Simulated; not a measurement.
# F6Hf, RPBE: a self-consistent calculation at fixed positions

Program: an electronic-structure code (development build), plane waves with its own PAW datasets. The cell is a crystal's, with a point defect. It was generated, and needn't be a real material.

## Input

Lengths are in Å, energies in eV and positions fractional. Keys for the starting density, mixing and convergence are left out.

```yaml
crystal:
  lattice:
    - [-0.063717, 4.31687, 4.106026]
    - [4.217569, -0.000812, 4.04312]
    - [4.209758, 4.246154, 0.006999]
  atoms:
    - { symbol: F, position: [0.246434, 0.279972, 0.731881] }
    - { symbol: F, position: [0.757629, 0.720203, 0.267012] }
    - { symbol: F, position: [0.768772, 0.21215, 0.262968] }
    - { symbol: F, position: [0.275679, 0.745006, 0.746074] }
    - { symbol: F, position: [0.273751, 0.777737, 0.229896] }
    - { symbol: F, position: [0.777571, 0.237722, 0.733488] }
    - { symbol: Hf, position: [0.998563, 0.986028, 0.03107] }
kpoints:
  mp_grid: { grid: [4, 4, 4], shift: [0.5, 0.5, 0.5] }
magnetization:
  spin_polarized: false
scf:
  occupations: { method: fermi_dirac, width: 0.0762 }
  lower_state_search: "off"
hamiltonian:
  pseudopotentials: { kind: paw }
  xc: rpbe
total_charge: 2
basis:
  ecutwfc: 420
```

## Result

- Free energy: -20589.5613 eV per cell, -2941.3659 eV per atom (its zero depends on the PAW datasets)
- Energy extrapolated to zero smearing: -20589.3182 eV per cell
- Valence electrons: 66
- k-points at the start of the run: 32
- Spin: not polarised

Electrons near each atom are the smooth valence density's integral over a sphere (radii in Å: F 0.96, Hf 1.40). The spheres may overlap, only waves up to 11 Å⁻¹ are summed, and the values aren't ionic charges.

| Atom | Electrons |
|---|---|
| F 1 | 6.32 |
| F 2 | 6.40 |
| F 3 | 6.48 |
| F 4 | 6.31 |
| F 5 | 6.40 |
| F 6 | 6.31 |
| Hf 7 | 23.79 |

Long-wave Fourier components of the smooth valence density, as its integral over the cell times exp(-iG·r), in electrons:

| h k l | d, Å | Re | Im |
|---|---|---|---|
| 1 0 0 | 4.921 | 21.6 | 0.26 |
| 1 1 1 | 4.824 | 20.1 | -2.07 |
| 0 1 0 | 4.822 | 21.6 | 1.95 |
| 0 0 1 | 4.814 | 18.8 | -4.21 |
| 1 0 1 | 4.281 | 31.8 | -5.36 |
| 0 1 1 | 4.245 | 32.1 | -2.64 |
| 1 1 0 | 4.070 | 31.5 | -0.46 |
| 1 -1 0 | 3.040 | 7.10 | 2.56 |
| 1 1 2 | 2.990 | 6.01 | -4.64 |
| 2 1 1 | 2.975 | 6.85 | -0.45 |
| 1 0 -1 | 2.958 | 6.02 | 1.95 |
| 0 1 -1 | 2.926 | 6.41 | 8.18 |
| 1 2 1 | 2.919 | 6.71 | -2.61 |
| 2 0 1 | 2.595 | 16.9 | -2.61 |

This state isn't known to be the ground state.
